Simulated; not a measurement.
# Ca2Ni2Ga4, r2SCAN: a self-consistent calculation at fixed positions

Program: an electronic-structure code (development build), plane waves with its own PAW datasets. The cell matches entry 8103269 of the Crystallography Open Database, at 0.994 times its volume per atom.

## Input

Lengths are in Å, energies in eV and positions fractional. Keys for the starting density, mixing and convergence are left out.

```yaml
crystal:
  lattice:
    - [4.049861, 0.0, 0.0]
    - [2.024931, -5.171812, 0.0]
    - [0.0, 0.0, -6.945585]
  atoms:
    - { symbol: Ca, position: [0.4421, 0.1158, 0.25] }
    - { symbol: Ca, position: [0.5579, 0.8842, 0.75] }
    - { symbol: Ni, position: [0.2814, 0.4372, 0.75] }
    - { symbol: Ni, position: [0.7186, 0.5628, 0.25] }
    - { symbol: Ga, position: [0.1608, 0.6784, 0.4432] }
    - { symbol: Ga, position: [0.8392, 0.3216, 0.9432] }
    - { symbol: Ga, position: [0.8392, 0.3216, 0.5568] }
    - { symbol: Ga, position: [0.1608, 0.6784, 0.0568] }
kpoints:
  mp_grid: { grid: [5, 4, 3], shift: [0.5, 0.0, 0.0] }
magnetization:
  spin_polarized: false
scf:
  occupations: { method: fermi_dirac }
  lower_state_search: "off"
hamiltonian:
  pseudopotentials: { kind: paw }
  xc: r2scan
basis:
  ecutwfc: 500
```

## Result

- Free energy: -30499.2363 eV per cell, -3812.4045 eV per atom (its zero depends on the PAW datasets)
- Energy extrapolated to zero smearing: -30499.1719 eV per cell
- Valence electrons: 108
- k-points at the start of the run: 22
- Spin: not polarised

Electrons near each atom are the smooth valence density's integral over a sphere (radii in Å: Ca 1.40, Ni 1.38, Ga 1.40). The spheres may overlap, only waves up to 11 Å⁻¹ are summed, and the values aren't ionic charges.

| Atom | Electrons |
|---|---|
| Ca 1 | 8.49 |
| Ca 2 | 8.49 |
| Ni 3 | 17.85 |
| Ni 4 | 17.85 |
| Ga 5 | 12.15 |
| Ga 6 | 12.15 |
| Ga 7 | 12.15 |
| Ga 8 | 12.15 |

Long-wave Fourier components of the smooth valence density, as its integral over the cell times exp(-iG·r), in electrons:

| h k l | d, Å | Re | Im |
|---|---|---|---|
| 0 1 0 | 5.172 | -38.1 | 0.00 |
| 0 1 1 | 4.148 | 15.8 | 0.00 |
| 0 1 -1 | 4.148 | -15.8 | 0.00 |
| 1 0 0 | 3.771 | 3.42 | 0.00 |
| 1 1 0 | 3.771 | 3.42 | 0.00 |
| 0 0 2 | 3.473 | -12.0 | 0.00 |
| 1 0 1 | 3.314 | 12.4 | 0.00 |
| 1 0 -1 | 3.314 | -12.4 | 0.00 |
| 1 1 1 | 3.314 | -12.4 | 0.00 |
| 1 1 -1 | 3.314 | 12.4 | 0.00 |
| 0 1 2 | 2.883 | 5.00 | 0.00 |
| 0 1 -2 | 2.883 | 5.00 | 0.00 |
| 1 -1 0 | 2.625 | -23.7 | 0.00 |
| 1 2 0 | 2.625 | -23.7 | 0.00 |

This state isn't known to be the ground state.
